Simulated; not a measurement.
# As2AlB2, a composed functional: a self-consistent calculation at fixed positions

Program: an electronic-structure code (development build), plane waves with its own PAW datasets. The cell is a known structure type with other elements put in, then strained and with its atoms displaced. It was generated, and needn't be a real material.

## Input

Lengths are in Å, energies in eV and positions fractional. Keys for the starting density, mixing and convergence are left out.

```yaml
crystal:
  lattice:
    - [3.266683, 0.020383, 0.023067]
    - [1.594997, -6.202127, -0.021643]
    - [-0.023304, -0.017817, -3.285353]
  atoms:
    - { symbol: As, position: [0.152703, 0.687843, 0.973603] }
    - { symbol: As, position: [0.933097, 0.279159, 0.962971] }
    - { symbol: Al, position: [0.483874, 0.985766, 0.507168] }
    - { symbol: B, position: [0.279232, 0.447967, 0.547632] }
    - { symbol: B, position: [0.734058, 0.612049, 0.468308] }
kpoints:
  mp_grid: { grid: [6, 3, 6], shift: [0.5, 0.5, 0.0] }
magnetization:
  spin_polarized: false
scf:
  occupations: { method: fermi_dirac, width: 0.0295 }
  lower_state_search: "off"
hamiltonian:
  pseudopotentials: { kind: paw }
  xc:
    exchange: { pbe: { weight: 1.0, kappa: 1.298, mu: 0.2787 } }
    correlation: pbe
basis:
  ecutwfc: 420
```

## Result

- Free energy: -10645.7629 eV per cell, -2129.1526 eV per atom (its zero depends on the PAW datasets)
- Energy extrapolated to zero smearing: -10645.7606 eV per cell
- Valence electrons: 39
- k-points at the start of the run: 54
- Spin: not polarised

Electrons near each atom are the smooth valence density's integral over a sphere (radii in Å: As 1.40, Al 1.40, B 1.15). The spheres may overlap, only waves up to 11 Å⁻¹ are summed, and the values aren't ionic charges.

| Atom | Electrons |
|---|---|
| As 1 | 14.37 |
| As 2 | 14.03 |
| Al 3 | 1.95 |
| B 4 | 2.96 |
| B 5 | 2.89 |

Long-wave Fourier components of the smooth valence density, as its integral over the cell times exp(-iG·r), in electrons:

| h k l | d, Å | Re | Im |
|---|---|---|---|
| 0 1 0 | 6.212 | -9.76 | 0.20 |
| 0 0 1 | 3.285 | 17.1 | 4.40 |
| 1 0 0 | 3.168 | 14.4 | -4.32 |
| 1 1 0 | 3.149 | 6.36 | -1.21 |
| 0 2 0 | 3.106 | -15.0 | -3.98 |
| 0 1 1 | 2.917 | -2.60 | -2.09 |
| 0 1 -1 | 2.891 | -4.62 | 0.27 |
| 1 -1 0 | 2.580 | -12.7 | 5.63 |
| 1 2 0 | 2.549 | -16.3 | 0.34 |
| 1 0 -1 | 2.299 | 11.3 | -5.89 |
| 1 1 -1 | 2.286 | 6.45 | -2.21 |
| 0 2 1 | 2.269 | -13.6 | -4.97 |
| 1 0 1 | 2.262 | 12.6 | -0.94 |
| 1 1 1 | 2.261 | 6.97 | 0.22 |

This state isn't known to be the ground state.
